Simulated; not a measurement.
# Ga8Y4, LDA with spin-orbit coupling: a self-consistent calculation at fixed positions

Program: an electronic-structure code (development build), plane waves with its own PAW datasets. The cell is a known structure type with other elements put in, at an estimated volume. It was generated, and needn't be a real material.

## Input

Lengths are in Å, energies in eV and positions fractional. Keys for the starting density, mixing and convergence are left out.

```yaml
crystal:
  lattice:
    - [6.915766, 0.0, 0.0]
    - [0.0, 6.998311, 0.0]
    - [-3.358658, 0.0, 6.149999]
  atoms:
    - { symbol: Ga, position: [0.453, 0.402, 0.256] }
    - { symbol: Ga, position: [0.547, 0.902, 0.244] }
    - { symbol: Ga, position: [0.547, 0.598, 0.744] }
    - { symbol: Ga, position: [0.453, 0.098, 0.756] }
    - { symbol: "Y", position: [0.238, 0.1286, 0.9848] }
    - { symbol: "Y", position: [0.762, 0.6286, 0.5152] }
    - { symbol: "Y", position: [0.762, 0.8714, 0.0152] }
    - { symbol: "Y", position: [0.238, 0.3714, 0.4848] }
    - { symbol: Ga, position: [0.994, 0.165, 0.172] }
    - { symbol: Ga, position: [0.006, 0.665, 0.328] }
    - { symbol: Ga, position: [0.006, 0.835, 0.828] }
    - { symbol: Ga, position: [0.994, 0.335, 0.672] }
kpoints:
  mp_grid: { grid: [3, 3, 3], shift: [0.0, 0.5, 0.5] }
magnetization:
  noncollinear: true
  spin_orbit: true
scf:
  occupations: { method: fermi_dirac, width: 0.0301 }
hamiltonian:
  pseudopotentials: { kind: paw_fr }
  xc: lda
basis:
  ecutwfc: 420
```

## Result

- Free energy: -44631.1741 eV per cell, -3719.2645 eV per atom (its zero depends on the PAW datasets)
- Energy extrapolated to zero smearing: -44631.1528 eV per cell
- Valence electrons: 148
- k-points at the start of the run: 10
- Spin: spinor wavefunctions, with every site's spin moment under 0.01 μB

Electrons near each atom are the smooth valence density's integral over a sphere (radii in Å: Ga 1.40, Y 1.40). The spheres may overlap, only waves up to 11 Å⁻¹ are summed, and the values aren't ionic charges.

| Atom | Electrons |
|---|---|
| Ga 1 | 12.04 |
| Ga 2 | 12.04 |
| Ga 3 | 12.04 |
| Ga 4 | 12.04 |
| Y 5 | 9.46 |
| Y 6 | 9.46 |
| Y 7 | 9.46 |
| Y 8 | 9.46 |
| Ga 9 | 12.16 |
| Ga 10 | 12.16 |
| Ga 11 | 12.16 |
| Ga 12 | 12.16 |

Long-wave Fourier components of the smooth valence density, as its integral over the cell times exp(-iG·r), in electrons:

| h k l | d, Å | Re | Im |
|---|---|---|---|
| 1 0 0 | 6.070 | 4.72 | 0.00 |
| 0 1 1 | 4.620 | 33.2 | 0.00 |
| 0 1 -1 | 4.620 | 33.2 | 0.00 |
| 1 1 0 | 4.585 | -28.2 | 0.00 |
| 1 -1 0 | 4.585 | 28.2 | 0.00 |
| 1 1 -1 | 4.549 | -2.33 | 0.00 |
| 1 -1 -1 | 4.549 | -2.33 | 0.00 |
| 1 0 -2 | 3.502 | 10.7 | 0.00 |
| 0 2 0 | 3.499 | -6.89 | 0.00 |
| 1 1 1 | 3.167 | 19.9 | 0.00 |
| 1 -1 1 | 3.167 | 19.9 | 0.00 |
| 1 1 -2 | 3.132 | 17.8 | 0.00 |
| 1 -1 -2 | 3.132 | -17.8 | 0.00 |
| 2 1 -1 | 3.100 | 10.2 | 0.00 |

This state isn't known to be the ground state.
